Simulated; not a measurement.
# Cr2O2Br2, PBE +U: a self-consistent calculation at fixed positions

Program: an electronic-structure code (development build), plane waves with its own PAW datasets. The cell is strained, with displaced atoms. It was generated, and needn't be a real material.

## Input

Lengths are in Å, energies in eV and positions fractional. Keys for the starting density, mixing and convergence are left out.

```yaml
crystal:
  lattice:
    - [3.772911, 0.020815, -0.0225]
    - [0.017415, 3.235356, 0.053331]
    - [-0.048694, 0.137948, 8.065183]
  atoms:
    - { symbol: Cr, position: [0.226758, 0.301506, 0.096061], spin: 3.0 }
    - { symbol: Cr, position: [0.74008, 0.740766, 0.897508], spin: 3.0 }
    - { symbol: O, position: [0.244094, 0.791397, 0.956071] }
    - { symbol: O, position: [0.757398, 0.189881, 0.052488] }
    - { symbol: Br, position: [0.225807, 0.689959, 0.317074] }
    - { symbol: Br, position: [0.73777, 0.227679, 0.673625] }
kpoints:
  mp_grid: { grid: [5, 6, 3], shift: [0.0, 0.5, 0.0] }
magnetization:
  spin_polarized: true
scf:
  occupations: { method: fermi_dirac }
hamiltonian:
  pseudopotentials: { kind: paw }
  xc: pbe
  hubbard:
    projectors: all-electron-ortho-atomic
    sites: [{ species: Cr, l: d, u_eff: 3.46 }]
    double_counting: amf
basis:
  ecutwfc: 420
```

## Result

- Free energy: -13461.4065 eV per cell, -2243.5678 eV per atom (its zero depends on the PAW datasets)
- Energy extrapolated to zero smearing: -13461.4064 eV per cell
- Valence electrons: 54
- k-points at the start of the run: 45
- Spin: collinear
- Total spin moment of the cell: about 2.0 μB

Electrons near each atom are the smooth valence density's integral over a sphere (radii in Å: Cr 1.40, O 0.95, Br 1.40). The spheres may overlap, only waves up to 11 Å⁻¹ are summed, and the values aren't ionic charges. The spin moments are the program's own, from other spheres that don't overlap.

| Atom | Electrons | Spin moment, μB |
|---|---|---|
| Cr 1 | 14.25 | 0.68 |
| Cr 2 | 13.95 | 0.69 |
| O 3 | 5.81 | 0.04 |
| O 4 | 5.79 | 0.04 |
| Br 5 | 6.26 | 0.06 |
| Br 6 | 6.20 | 0.03 |

Long-wave Fourier components of the smooth valence density, as its integral over the cell times exp(-iG·r), in electrons:

| h k l | d, Å | Re | Im |
|---|---|---|---|
| 0 0 1 | 8.061 | 26.7 | -0.05 |
| 0 0 2 | 4.031 | 9.84 | -0.49 |
| 1 0 0 | 3.772 | 1.61 | 0.10 |
| 1 0 -1 | 3.433 | 16.1 | 1.53 |
| 1 0 1 | 3.401 | -14.0 | -2.38 |
| 0 1 0 | 3.234 | -1.49 | 0.45 |
| 0 1 1 | 3.037 | -8.03 | 3.16 |
| 0 1 -1 | 2.967 | 8.16 | -1.87 |
| 1 0 -2 | 2.771 | 8.58 | 0.65 |
| 1 0 2 | 2.738 | -7.68 | -2.07 |
| 0 0 3 | 2.687 | 4.40 | -0.33 |
| 0 1 2 | 2.565 | -21.4 | 0.64 |
| 0 1 -2 | 2.482 | 23.1 | -1.14 |
| 1 1 0 | 2.469 | -5.25 | 2.22 |

This state isn't known to be the ground state.
